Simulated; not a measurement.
# Cl2Mg, BLYP: a self-consistent calculation at fixed positions

Program: an electronic-structure code (development build), plane waves with its own PAW datasets. The cell is a known structure type with other elements put in, then strained and with its atoms displaced. It was generated, and needn't be a real material.

## Input

Lengths are in Å, energies in eV and positions fractional. Keys for the starting density, mixing and convergence are left out.

```yaml
crystal:
  lattice:
    - [3.676106, 0.004582, -0.000712]
    - [-1.834085, 3.165082, 0.000503]
    - [-0.00116, 0.000276, 5.966383]
  atoms:
    - { symbol: Cl, position: [0.388862, 0.629903, 0.197867] }
    - { symbol: Cl, position: [0.654217, 0.332421, 0.751282] }
    - { symbol: Mg, position: [0.020661, 0.00222, 0.007838] }
kpoints:
  mp_grid: { grid: [6, 6, 3], shift: [0.0, 0.5, 0.5] }
magnetization:
  spin_polarized: false
scf:
  occupations: { method: fermi_dirac, width: 0.0143 }
  lower_state_search: "off"
hamiltonian:
  pseudopotentials: { kind: paw }
  xc: blyp
basis:
  ecutwfc: 420
```

## Result

- Free energy: -4101.5151 eV per cell, -1367.1717 eV per atom (its zero depends on the PAW datasets)
- Energy extrapolated to zero smearing: -4101.5151 eV per cell
- Valence electrons: 24
- k-points at the start of the run: 54
- Spin: not polarised

Electrons near each atom are the smooth valence density's integral over a sphere (radii in Å: Cl 1.28, Mg 1.40). The spheres may overlap, only waves up to 11 Å⁻¹ are summed, and the values aren't ionic charges.

| Atom | Electrons |
|---|---|
| Cl 1 | 6.34 |
| Cl 2 | 6.26 |
| Mg 3 | 9.11 |

Long-wave Fourier components of the smooth valence density, as its integral over the cell times exp(-iG·r), in electrons:

| h k l | d, Å | Re | Im |
|---|---|---|---|
| 0 0 1 | 5.966 | 10.7 | -0.02 |
| 1 0 0 | 3.183 | 2.00 | -0.24 |
| 1 -1 0 | 3.176 | 5.73 | -0.44 |
| 0 1 0 | 3.167 | 2.67 | -0.64 |
| 0 0 2 | 2.983 | 0.82 | -2.77 |
| 1 0 -1 | 2.809 | 10.6 | -1.70 |
| 1 0 1 | 2.808 | 1.28 | -1.35 |
| 1 -1 -1 | 2.804 | 0.99 | 2.14 |
| 1 -1 1 | 2.803 | 12.7 | -1.69 |
| 0 1 1 | 2.798 | 11.0 | 0.78 |
| 0 1 -1 | 2.797 | 1.10 | 0.45 |
| 1 0 -2 | 2.177 | 9.04 | -1.61 |
| 1 0 2 | 2.176 | 7.20 | -1.12 |
| 1 -1 -2 | 2.175 | 5.48 | 0.27 |

This state isn't known to be the ground state.
